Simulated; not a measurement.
# In4Sr2Pt4, r2SCAN: a self-consistent calculation at fixed positions

Program: an electronic-structure code (development build), plane waves with its own PAW datasets. The cell is a known structure type with other elements put in, then strained and with its atoms displaced. It was generated, and needn't be a real material.

## Input

Lengths are in Å, energies in eV and positions fractional. Keys for the starting density, mixing and convergence are left out.

```yaml
crystal:
  lattice:
    - [2.133321, 3.55242, -0.023901]
    - [-2.10086, 3.533679, 0.013553]
    - [-0.160649, -0.025626, 17.77896]
  atoms:
    - { symbol: In, position: [0.309807, 0.35971, 0.169748] }
    - { symbol: In, position: [0.658426, 0.651201, 0.674393] }
    - { symbol: In, position: [0.325729, 0.339689, 0.326996] }
    - { symbol: In, position: [0.646362, 0.669886, 0.820066] }
    - { symbol: Sr, position: [0.030776, 0.939573, 0.998417] }
    - { symbol: Sr, position: [0.010878, 0.018065, 0.493983] }
    - { symbol: Pt, position: [0.335351, 0.343871, 0.612941] }
    - { symbol: Pt, position: [0.6635, 0.673502, 0.125197] }
    - { symbol: Pt, position: [0.39107, 0.315137, 0.894781] }
    - { symbol: Pt, position: [0.655141, 0.691382, 0.373188] }
kpoints:
  mp_grid: { grid: [5, 5, 1], shift: [0.5, 0.0, 0.5] }
magnetization:
  spin_polarized: false
scf:
  occupations: { method: fermi_dirac, width: 0.018 }
  lower_state_search: "off"
hamiltonian:
  pseudopotentials: { kind: paw }
  xc: r2scan
basis:
  ecutwfc: 500
```

## Result

- Free energy: -79708.2389 eV per cell, -7970.8239 eV per atom (its zero depends on the PAW datasets)
- Energy extrapolated to zero smearing: -79708.2360 eV per cell
- Valence electrons: 144
- k-points at the start of the run: 13
- Spin: not polarised

Electrons near each atom are the smooth valence density's integral over a sphere (radii in Å: In 1.40, Sr 1.40, Pt 1.40). The spheres may overlap, only waves up to 11 Å⁻¹ are summed, and the values aren't ionic charges.

| Atom | Electrons |
|---|---|
| In 1 | 11.72 |
| In 2 | 11.64 |
| In 3 | 11.71 |
| In 4 | 11.55 |
| Sr 5 | 8.07 |
| Sr 6 | 8.02 |
| Pt 7 | 17.07 |
| Pt 8 | 17.16 |
| Pt 9 | 17.07 |
| Pt 10 | 17.16 |

Long-wave Fourier components of the smooth valence density, as its integral over the cell times exp(-iG·r), in electrons:

| h k l | d, Å | Re | Im |
|---|---|---|---|
| 0 0 1 | 17.777 | 0.52 | -2.64 |
| 0 0 2 | 8.888 | -3.89 | -0.27 |
| 0 0 3 | 5.926 | 2.60 | 2.99 |
| 0 0 4 | 4.444 | -54.4 | 2.60 |
| 1 0 0 | 3.649 | -36.4 | -0.57 |
| 0 1 0 | 3.620 | -31.3 | 3.02 |
| 1 0 -1 | 3.586 | -2.83 | 4.23 |
| 1 0 1 | 3.562 | -1.86 | -2.45 |
| 0 1 1 | 3.557 | 4.80 | 1.54 |
| 0 0 5 | 3.555 | -0.93 | 12.7 |
| 1 1 0 | 3.543 | -26.6 | 1.46 |
| 0 1 -1 | 3.538 | -4.63 | 1.12 |
| 1 1 -1 | 3.477 | 4.10 | -2.43 |
| 1 1 1 | 3.473 | -0.56 | 8.49 |

This state isn't known to be the ground state.
